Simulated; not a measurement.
# K3Ag3As2, PBE: a self-consistent calculation at fixed positions

Program: an electronic-structure code (development build), plane waves with its own PAW datasets. The cell is strained, with displaced atoms. It was generated, and needn't be a real material.

## Input

Lengths are in Å, energies in eV and positions fractional. Keys for the starting density, mixing and convergence are left out.

```yaml
crystal:
  lattice:
    - [2.873286, 5.153758, 0.22983]
    - [-2.925626, 5.183977, 0.127921]
    - [-2.787101, 1.98346, 6.888579]
  atoms:
    - { symbol: K, position: [0.527599, 0.009021, 0.477876] }
    - { symbol: Ag, position: [0.470515, 0.503155, 0.002607] }
    - { symbol: Ag, position: [0.018602, 0.50803, 0.047691] }
    - { symbol: Ag, position: [0.516657, 0.98674, 0.028234] }
    - { symbol: K, position: [0.110292, 0.795556, 0.279046] }
    - { symbol: K, position: [0.968741, 0.159903, 0.715261] }
    - { symbol: As, position: [0.715954, 0.533599, 0.240298] }
    - { symbol: As, position: [0.240331, 0.548992, 0.713293] }
kpoints:
  mp_grid: { grid: [4, 4, 3], shift: [0.5, 0.0, 0.0] }
magnetization:
  spin_polarized: false
scf:
  occupations: { method: fermi_dirac, width: 0.1389 }
  lower_state_search: "off"
hamiltonian:
  pseudopotentials: { kind: paw }
  xc: pbe
basis:
  ecutwfc: 420
```

## Result

- Free energy: -37098.1019 eV per cell, -4637.2627 eV per atom (its zero depends on the PAW datasets)
- Energy extrapolated to zero smearing: -37098.0954 eV per cell
- Valence electrons: 114
- k-points at the start of the run: 24
- Spin: not polarised

Electrons near each atom are the smooth valence density's integral over a sphere (radii in Å: K 1.40, Ag 1.40, As 1.40). The spheres may overlap, only waves up to 11 Å⁻¹ are summed, and the values aren't ionic charges.

| Atom | Electrons |
|---|---|
| K 1 | 7.84 |
| Ag 2 | 18.18 |
| Ag 3 | 18.34 |
| Ag 4 | 18.36 |
| K 5 | 7.91 |
| K 6 | 7.87 |
| As 7 | 14.73 |
| As 8 | 14.05 |

Long-wave Fourier components of the smooth valence density, as its integral over the cell times exp(-iG·r), in electrons:

| h k l | d, Å | Re | Im |
|---|---|---|---|
| 0 0 1 | 6.864 | 38.1 | -9.92 |
| 1 0 0 | 4.959 | -12.5 | -5.36 |
| 0 1 1 | 4.936 | -10.1 | 5.67 |
| 1 1 0 | 4.923 | -9.06 | 5.74 |
| 1 1 1 | 4.748 | -26.3 | 10.9 |
| 0 1 0 | 4.549 | -27.8 | 9.23 |
| 1 0 -1 | 4.405 | -30.5 | -4.10 |
| 1 0 1 | 3.720 | 6.11 | 3.60 |
| 0 1 2 | 3.622 | 7.82 | 6.09 |
| 1 1 -1 | 3.522 | 3.44 | -8.17 |
| 0 0 2 | 3.432 | 12.2 | -18.2 |
| 1 1 2 | 3.335 | -23.7 | 16.8 |
| 0 1 -1 | 3.194 | -26.0 | -1.11 |
| 1 0 -2 | 3.088 | -23.2 | 4.40 |

This state isn't known to be the ground state.
